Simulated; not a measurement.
# Pd6Tl2Cl6, r2SCAN: a self-consistent calculation at fixed positions

Program: an electronic-structure code (development build), plane waves with its own PAW datasets. The cell is a known structure type with other elements put in, then strained and with its atoms displaced. It was generated, and needn't be a real material.

## Input

Lengths are in Å, energies in eV and positions fractional. Keys for the starting density, mixing and convergence are left out.

```yaml
crystal:
  lattice:
    - [9.148306, -0.046131, 0.093828]
    - [-4.614104, 8.142944, 0.137052]
    - [0.042378, 0.095943, 4.15924]
  atoms:
    - { symbol: Pd, position: [0.168021, 0.157029, 0.239235] }
    - { symbol: Pd, position: [0.01578, 0.168021, 0.75069] }
    - { symbol: Pd, position: [0.841525, 0.022383, 0.291596] }
    - { symbol: Pd, position: [0.82246, 0.858945, 0.754884] }
    - { symbol: Pd, position: [0.993117, 0.839093, 0.267482] }
    - { symbol: Pd, position: [0.149342, 0.976605, 0.735944] }
    - { symbol: Tl, position: [0.669951, 0.334941, 0.252566] }
    - { symbol: Tl, position: [0.333317, 0.658111, 0.748695] }
    - { symbol: Cl, position: [0.050133, 0.35417, 0.250643] }
    - { symbol: Cl, position: [0.680073, 0.04739, 0.739633] }
    - { symbol: Cl, position: [0.635125, 0.682883, 0.216111] }
    - { symbol: Cl, position: [0.947236, 0.630397, 0.746497] }
    - { symbol: Cl, position: [0.312641, 0.956883, 0.253069] }
    - { symbol: Cl, position: [0.35816, 0.312366, 0.764357] }
kpoints:
  mp_grid: { grid: [3, 3, 4], shift: [0.0, 0.0, 0.5] }
magnetization:
  spin_polarized: false
scf:
  occupations: { method: fermi_dirac }
  lower_state_search: "off"
hamiltonian:
  pseudopotentials: { kind: paw }
  xc: r2scan
basis:
  ecutwfc: 500
```

## Result

- Free energy: -71335.8928 eV per cell, -5095.4209 eV per atom (its zero depends on the PAW datasets)
- Energy extrapolated to zero smearing: -71335.6652 eV per cell
- Valence electrons: 176
- k-points at the start of the run: 18
- Spin: not polarised

Electrons near each atom are the smooth valence density's integral over a sphere (radii in Å: Pd 1.40, Tl 1.40, Cl 1.28). The spheres may overlap, only waves up to 11 Å⁻¹ are summed, and the values aren't ionic charges.

| Atom | Electrons |
|---|---|
| Pd 1 | 17.49 |
| Pd 2 | 17.53 |
| Pd 3 | 17.53 |
| Pd 4 | 17.49 |
| Pd 5 | 17.44 |
| Pd 6 | 17.47 |
| Tl 7 | 11.09 |
| Tl 8 | 11.09 |
| Cl 9 | 6.25 |
| Cl 10 | 6.25 |
| Cl 11 | 6.21 |
| Cl 12 | 6.19 |
| Cl 13 | 6.23 |
| Cl 14 | 6.23 |

Long-wave Fourier components of the smooth valence density, as its integral over the cell times exp(-iG·r), in electrons:

| h k l | d, Å | Re | Im |
|---|---|---|---|
| 0 1 0 | 8.113 | 57.1 | -2.17 |
| 1 -1 0 | 8.004 | 55.4 | 3.22 |
| 1 0 0 | 7.932 | 55.5 | 0.03 |
| 1 -2 0 | 4.678 | 22.2 | 1.74 |
| 1 1 0 | 4.634 | 24.7 | -0.22 |
| 2 -1 0 | 4.573 | 19.1 | -1.64 |
| 0 0 1 | 4.155 | -4.32 | 0.68 |
| 0 2 0 | 4.057 | -2.37 | 0.65 |
| 2 -2 0 | 4.002 | -9.86 | 4.67 |
| 2 0 0 | 3.966 | -7.15 | -3.08 |
| 0 1 1 | 3.769 | -18.3 | -0.46 |
| 1 0 1 | 3.744 | 6.07 | -2.38 |
| 1 -1 -1 | 3.695 | 13.0 | -1.31 |
| 1 -1 1 | 3.681 | -12.7 | -0.03 |

This state isn't known to be the ground state.
